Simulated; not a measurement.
# PbGeS2, PBE0: a self-consistent calculation at fixed positions

Program: an electronic-structure code (development build), plane waves with its own PAW datasets. The cell is a known structure type with other elements put in, at an estimated volume. It was generated, and needn't be a real material.

## Input

Lengths are in Å, energies in eV and positions fractional. Keys for the starting density, mixing and convergence are left out.

```yaml
crystal:
  lattice:
    - [1.779576, 3.082314, 0.0]
    - [-1.779576, 3.082314, 0.0]
    - [0.0, 0.0, 6.649611]
  atoms:
    - { symbol: Pb, position: [0.0, 0.0, 0.0] }
    - { symbol: Ge, position: [0.0, 0.0, 0.5] }
    - { symbol: S, position: [0.3333, 0.3334, 0.245] }
    - { symbol: S, position: [0.6667, 0.6666, 0.755] }
kpoints:
  mp_grid: { grid: [4, 4, 2], shift: [0, 0, 0] }
magnetization:
  spin_polarized: false
scf:
  occupations: { method: fermi_dirac }
hamiltonian:
  pseudopotentials: { kind: paw }
  xc: pbe0
basis:
  ecutwfc: 420
```

## Result

The hybrid ran on the mesh above. Its free energy and density were then corrected to a 6×6×3 mesh, by adding the change that a PBE run showed between the two meshes.

- Free energy: -18007.2098 eV per cell, -4501.8025 eV per atom (its zero depends on the PAW datasets)
- Valence electrons: 40
- k-points at the start of the run: 14
- Spin: not polarised

Electrons near each atom are the smooth valence density's integral over a sphere (radii in Å: Pb 1.40, Ge 1.40, S 1.32). The spheres may overlap, only waves up to 11 Å⁻¹ are summed, and the values aren't ionic charges.

| Atom | Electrons |
|---|---|
| Pb 1 | 12.31 |
| Ge 2 | 12.65 |
| S 3 | 5.52 |
| S 4 | 5.52 |

Long-wave Fourier components of the smooth valence density, as its integral over the cell times exp(-iG·r), in electrons:

| h k l | d, Å | Re | Im |
|---|---|---|---|
| 0 0 1 | 6.650 | -0.37 | 0.00 |
| 0 0 2 | 3.325 | 12.1 | 0.00 |
| 0 1 0 | 3.082 | 14.7 | 0.00 |
| 1 0 0 | 3.082 | 14.7 | 0.00 |
| 1 1 0 | 3.082 | 14.7 | 0.00 |
| 0 1 1 | 2.796 | -6.36 | 0.00 |
| 0 1 -1 | 2.796 | 1.70 | 0.00 |
| 1 1 1 | 2.796 | 1.71 | 0.00 |
| 1 1 -1 | 2.796 | -6.37 | 0.00 |
| 1 0 1 | 2.796 | -6.37 | 0.00 |
| 1 0 -1 | 2.796 | 1.71 | 0.00 |
| 0 1 2 | 2.260 | 14.4 | 0.00 |
| 0 1 -2 | 2.260 | 14.8 | 0.00 |
| 1 0 2 | 2.260 | 14.5 | 0.00 |

This state isn't known to be the ground state.
